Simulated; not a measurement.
# Mn6Ga2, r2SCAN with spin-orbit coupling: a self-consistent calculation at fixed positions

Program: an electronic-structure code (development build), plane waves with its own PAW datasets. The cell is a known structure type with other elements put in, at an estimated volume. It was generated, and needn't be a real material.

## Input

Lengths are in Å, energies in eV and positions fractional. Keys for the starting density, mixing and convergence are left out.

```yaml
crystal:
  lattice:
    - [4.96897, 0.0, 0.0]
    - [0.0, 4.96897, 0.0]
    - [0.0, 0.0, 4.96897]
  atoms:
    - { symbol: Mn, position: [0.25, 0.0, 0.5], spin: 4.5, spin_axis: [1.0, 0.0, 0.0] }
    - { symbol: Mn, position: [0.5, 0.75, 0.0], spin: 4.5, spin_axis: [1.0, 0.0, 0.0] }
    - { symbol: Mn, position: [0.75, 0.0, 0.5], spin: 4.5, spin_axis: [1.0, 0.0, 0.0] }
    - { symbol: Mn, position: [0.5, 0.25, 0.0], spin: 4.5, spin_axis: [1.0, 0.0, 0.0] }
    - { symbol: Mn, position: [0.0, 0.5, 0.75], spin: 4.5, spin_axis: [1.0, 0.0, 0.0] }
    - { symbol: Mn, position: [0.0, 0.5, 0.25], spin: 4.5, spin_axis: [1.0, 0.0, 0.0] }
    - { symbol: Ga, position: [0.0, 0.0, 0.0] }
    - { symbol: Ga, position: [0.5, 0.5, 0.5] }
kpoints:
  mp_grid: { grid: [4, 4, 4], shift: [0.5, 0.5, 0.5] }
magnetization:
  noncollinear: true
  spin_orbit: true
scf:
  occupations: { method: fermi_dirac, width: 0.1281 }
hamiltonian:
  pseudopotentials: { kind: paw_fr }
  xc: r2scan
basis:
  ecutwfc: 500
```

## Result

- Free energy: -30993.2012 eV per cell, -3874.1502 eV per atom (its zero depends on the PAW datasets)
- Energy extrapolated to zero smearing: -30993.1034 eV per cell
- Valence electrons: 116
- k-points at the start of the run: 6
- Spin: spinor wavefunctions
- Total spin moment of the cell: about (22.8, 0.0, 0.0) μB

Electrons near each atom are the smooth valence density's integral over a sphere (radii in Å: Mn 1.40, Ga 1.40). The spheres may overlap, only waves up to 11 Å⁻¹ are summed, and the values aren't ionic charges. The spin moments are the program's own, under a smooth weight round each atom that overlaps its neighbours', so an atom can show some of a neighbour's spin and they needn't add up to the total.

| Atom | Electrons | Spin moment (x, y, z), μB |
|---|---|---|
| Mn 1 | 14.22 | 3.60, 0.00, 0.00 |
| Mn 2 | 14.22 | 3.60, 0.00, 0.00 |
| Mn 3 | 14.22 | 3.60, 0.00, 0.00 |
| Mn 4 | 14.22 | 3.60, 0.00, 0.00 |
| Mn 5 | 14.22 | 3.60, 0.00, 0.00 |
| Mn 6 | 14.22 | 3.60, 0.00, 0.00 |
| Ga 7 | 12.26 | -0.12, 0.00, 0.00 |
| Ga 8 | 12.26 | -0.12, 0.00, 0.00 |

Long-wave Fourier components of the smooth valence density, as the integral over the cell of the density times exp(-iG·r), in electrons:

| h k l | d, Å | Re | Im |
|---|---|---|---|
| 0 1 1 | 3.514 | -2.92 | 0.00 |
| 0 1 -1 | 3.514 | -2.92 | 0.00 |
| 1 0 1 | 3.514 | -2.92 | 0.00 |
| 1 0 -1 | 3.514 | -2.92 | 0.00 |
| 1 1 0 | 3.514 | -2.92 | 0.00 |
| 1 -1 0 | 3.514 | -2.92 | 0.00 |
| 0 0 2 | 2.485 | 34.5 | 0.00 |
| 0 2 0 | 2.485 | 34.5 | 0.00 |
| 2 0 0 | 2.485 | 34.5 | 0.00 |
| 0 1 2 | 2.222 | 33.0 | 0.00 |
| 0 1 -2 | 2.222 | 33.0 | 0.00 |
| 0 2 1 | 2.222 | -33.0 | 0.00 |
| 0 2 -1 | 2.222 | -33.0 | 0.00 |
| 1 0 2 | 2.222 | -33.0 | 0.00 |

This state isn't known to be the ground state.
